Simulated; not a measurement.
# MgLiSnAg, PBE: a self-consistent calculation at fixed positions

Program: an electronic-structure code (development build), plane waves with its own PAW datasets. The cell is a known structure type with other elements put in, then strained and with its atoms displaced. It was generated, and needn't be a real material.

## Input

Lengths are in Å, energies in eV and positions fractional. Keys for the starting density, mixing and convergence are left out.

```yaml
crystal:
  lattice:
    - [-0.070423, 3.146631, 3.202326]
    - [3.337532, -0.120385, 3.252288]
    - [3.320455, 3.179517, -0.103309]
  atoms:
    - { symbol: Mg, position: [0.478467, 0.5021, 0.488301] }
    - { symbol: Li, position: [0.737028, 0.754802, 0.745722] }
    - { symbol: Sn, position: [0.013614, 0.971628, 0.010728] }
    - { symbol: Ag, position: [0.291108, 0.215659, 0.272245] }
kpoints:
  mp_grid: { grid: [5, 5, 5], shift: [0.5, 0.5, 0.0] }
magnetization:
  spin_polarized: false
scf:
  occupations: { method: cold, width: 0.0104 }
  lower_state_search: "off"
hamiltonian:
  pseudopotentials: { kind: paw }
  xc: pbe
basis:
  ecutwfc: 420
```

## Result

- Free energy: -15744.0340 eV per cell, -3936.0085 eV per atom (its zero depends on the PAW datasets)
- Energy extrapolated to zero smearing: -15744.0340 eV per cell
- Valence electrons: 46
- k-points at the start of the run: 63
- Spin: not polarised

Electrons near each atom are the smooth valence density's integral over a sphere (radii in Å: Mg 1.40, Li 1.40, Sn 1.40, Ag 1.40). The spheres may overlap, only waves up to 11 Å⁻¹ are summed, and the values aren't ionic charges.

| Atom | Electrons |
|---|---|
| Mg 1 | 8.98 |
| Li 2 | 2.83 |
| Sn 3 | 12.37 |
| Ag 4 | 18.22 |

Long-wave Fourier components of the smooth valence density, as its integral over the cell times exp(-iG·r), in electrons:

| h k l | d, Å | Re | Im |
|---|---|---|---|
| 0 1 0 | 3.869 | 5.12 | -10.4 |
| 0 0 1 | 3.842 | -0.08 | -13.6 |
| 1 0 0 | 3.787 | -1.90 | -13.9 |
| 1 1 1 | 3.681 | 4.79 | 10.8 |
| 0 1 1 | 3.363 | 0.78 | 0.44 |
| 1 1 0 | 3.276 | 0.70 | 2.20 |
| 1 0 1 | 3.220 | 1.57 | 5.15 |
| 1 0 -1 | 2.367 | 24.4 | -0.84 |
| 1 -1 0 | 2.358 | 23.0 | -5.16 |
| 0 1 -1 | 2.353 | 23.5 | 4.42 |
| 1 2 1 | 2.327 | 23.8 | 2.80 |
| 1 1 2 | 2.295 | 23.0 | -1.56 |
| 2 1 1 | 2.244 | 21.9 | -2.20 |
| 1 -1 -1 | 2.031 | 2.29 | 5.02 |

This state isn't known to be the ground state.
